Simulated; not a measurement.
# Au2Pb4, a composed functional: a self-consistent calculation at fixed positions

Program: an electronic-structure code (development build), plane waves with its own PAW datasets. The cell is strained, with displaced atoms. It was generated, and needn't be a real material.

## Input

Lengths are in Å, energies in eV and positions fractional. Keys for the starting density, mixing and convergence are left out.

```yaml
crystal:
  lattice:
    - [0.025262, -0.008305, 5.617787]
    - [3.609129, -3.636107, 2.830631]
    - [3.580254, 3.632494, -2.797912]
  atoms:
    - { symbol: Au, position: [0.213926, 0.024452, 0.014016] }
    - { symbol: Au, position: [0.805433, 0.028257, 0.015367] }
    - { symbol: Pb, position: [0.712194, 0.427817, 0.860306] }
    - { symbol: Pb, position: [0.097271, 0.181938, 0.454295] }
    - { symbol: Pb, position: [0.353336, 0.470139, 0.158482] }
    - { symbol: Pb, position: [0.803244, 0.81527, 0.53652] }
kpoints:
  mp_grid: { grid: [3, 2, 2], shift: [0, 0, 0] }
magnetization:
  spin_polarized: false
scf:
  occupations: { method: fermi_dirac }
hamiltonian:
  pseudopotentials: { kind: paw }
  xc:
    exchange: hjs_pbesol
    correlation: pbesol
    exx: { coeff: 0.343, omega: 0.222 }
basis:
  ecutwfc: 420
```

## Result

The hybrid ran on the mesh above. Its free energy and density were then corrected to a 4×4×4 mesh, by adding the change that a PBEsol run showed between the two meshes.

- Free energy: -73371.9131 eV per cell, -12228.6522 eV per atom (its zero depends on the PAW datasets)
- Valence electrons: 94
- k-points at the start of the run: 8
- Spin: not polarised

Electrons near each atom are the smooth valence density's integral over a sphere (radii in Å: Au 1.40, Pb 1.40). The spheres may overlap, only waves up to 11 Å⁻¹ are summed, and the values aren't ionic charges.

| Atom | Electrons |
|---|---|
| Au 1 | 18.28 |
| Au 2 | 18.45 |
| Pb 3 | 12.27 |
| Pb 4 | 12.15 |
| Pb 5 | 12.04 |
| Pb 6 | 12.01 |

Long-wave Fourier components of the smooth valence density, as its integral over the cell times exp(-iG·r), in electrons:

| h k l | d, Å | Re | Im |
|---|---|---|---|
| 0 1 0 | 5.111 | 19.7 | -12.0 |
| 0 0 1 | 5.106 | 23.4 | -4.29 |
| 1 1 -1 | 4.449 | 15.1 | 1.64 |
| 1 1 0 | 4.446 | 10.3 | -3.87 |
| 1 0 0 | 4.437 | 11.6 | 5.01 |
| 1 0 -1 | 4.407 | 10.5 | -3.28 |
| 0 1 -1 | 3.630 | 12.7 | -6.49 |
| 0 1 1 | 3.595 | 6.84 | -9.48 |
| 1 2 -1 | 2.816 | 21.8 | 3.35 |
| 2 1 -1 | 2.809 | 7.15 | 11.0 |
| 1 0 1 | 2.808 | -17.2 | -1.05 |
| 1 2 0 | 2.807 | -15.0 | -10.9 |
| 1 1 -2 | 2.804 | -18.1 | -6.44 |
| 1 1 1 | 2.802 | 23.4 | -0.17 |

This state isn't known to be the ground state.
